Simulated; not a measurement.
# La3Pt3In3, a composed functional: a self-consistent calculation at fixed positions

Program: an electronic-structure code (development build), plane waves with its own PAW datasets. The cell is a known structure type with other elements put in, at an estimated volume. It was generated, and needn't be a real material.

## Input

Lengths are in Å, energies in eV and positions fractional. Keys for the starting density, mixing and convergence are left out.

```yaml
crystal:
  lattice:
    - [3.869737, 6.702578, 0.0]
    - [-3.869737, 6.702578, 0.0]
    - [0.0, 0.0, 3.999432]
  atoms:
    - { symbol: La, position: [0.59365, 0.40635, 0.0] }
    - { symbol: La, position: [0.40635, 0.0, 0.0] }
    - { symbol: La, position: [0.0, 0.59365, 0.0] }
    - { symbol: Pt, position: [0.0, 0.0, 0.0] }
    - { symbol: In, position: [0.2589, 0.7411, 0.5] }
    - { symbol: In, position: [0.7411, 0.0, 0.5] }
    - { symbol: In, position: [0.0, 0.2589, 0.5] }
    - { symbol: Pt, position: [0.3333, 0.3334, 0.5] }
    - { symbol: Pt, position: [0.6667, 0.6666, 0.5] }
kpoints:
  mp_grid: { grid: [2, 2, 3], shift: [0, 0, 0] }
magnetization:
  spin_polarized: false
scf:
  occupations: { method: fermi_dirac }
hamiltonian:
  pseudopotentials: { kind: paw }
  xc:
    exchange: hjs_pbesol
    correlation: pbesol
    exx: { coeff: 0.151, omega: 0.277 }
basis:
  ecutwfc: 420
```

## Result

The hybrid ran on the mesh above. Its free energy and density were then corrected to a 3×3×5 mesh, by adding the change that a PBEsol run showed between the two meshes.

- Free energy: -72382.9387 eV per cell, -8042.5487 eV per atom (its zero depends on the PAW datasets)
- Valence electrons: 126
- k-points at the start of the run: 6
- Spin: not polarised

Electrons near each atom are the smooth valence density's integral over a sphere (radii in Å: La 1.40, Pt 1.40, In 1.40). The spheres may overlap, only waves up to 11 Å⁻¹ are summed, and the values aren't ionic charges.

| Atom | Electrons |
|---|---|
| La 1 | 8.24 |
| La 2 | 8.24 |
| La 3 | 8.24 |
| Pt 4 | 17.04 |
| In 5 | 11.59 |
| In 6 | 11.59 |
| In 7 | 11.59 |
| Pt 8 | 17.06 |
| Pt 9 | 17.06 |

Long-wave Fourier components of the smooth valence density, as its integral over the cell times exp(-iG·r), in electrons:

| h k l | d, Å | Re | Im |
|---|---|---|---|
| 0 1 0 | 6.703 | 4.39 | 0.00 |
| 1 1 0 | 6.703 | 4.41 | 0.00 |
| 1 0 0 | 6.703 | 4.41 | 0.00 |
| 0 0 1 | 3.999 | -23.7 | 0.00 |
| 1 2 0 | 3.870 | 22.2 | 7.67 |
| 1 -1 0 | 3.870 | 22.2 | 7.67 |
| 2 1 0 | 3.870 | 22.2 | -7.67 |
| 0 1 1 | 3.434 | 13.8 | 0.00 |
| 0 1 -1 | 3.434 | 13.8 | 0.00 |
| 1 1 1 | 3.434 | 13.8 | 0.00 |
| 1 1 -1 | 3.434 | 13.8 | 0.00 |
| 1 0 1 | 3.434 | 13.8 | 0.00 |
| 1 0 -1 | 3.434 | 13.8 | 0.00 |
| 0 2 0 | 3.351 | 0.23 | 0.00 |

This state isn't known to be the ground state.
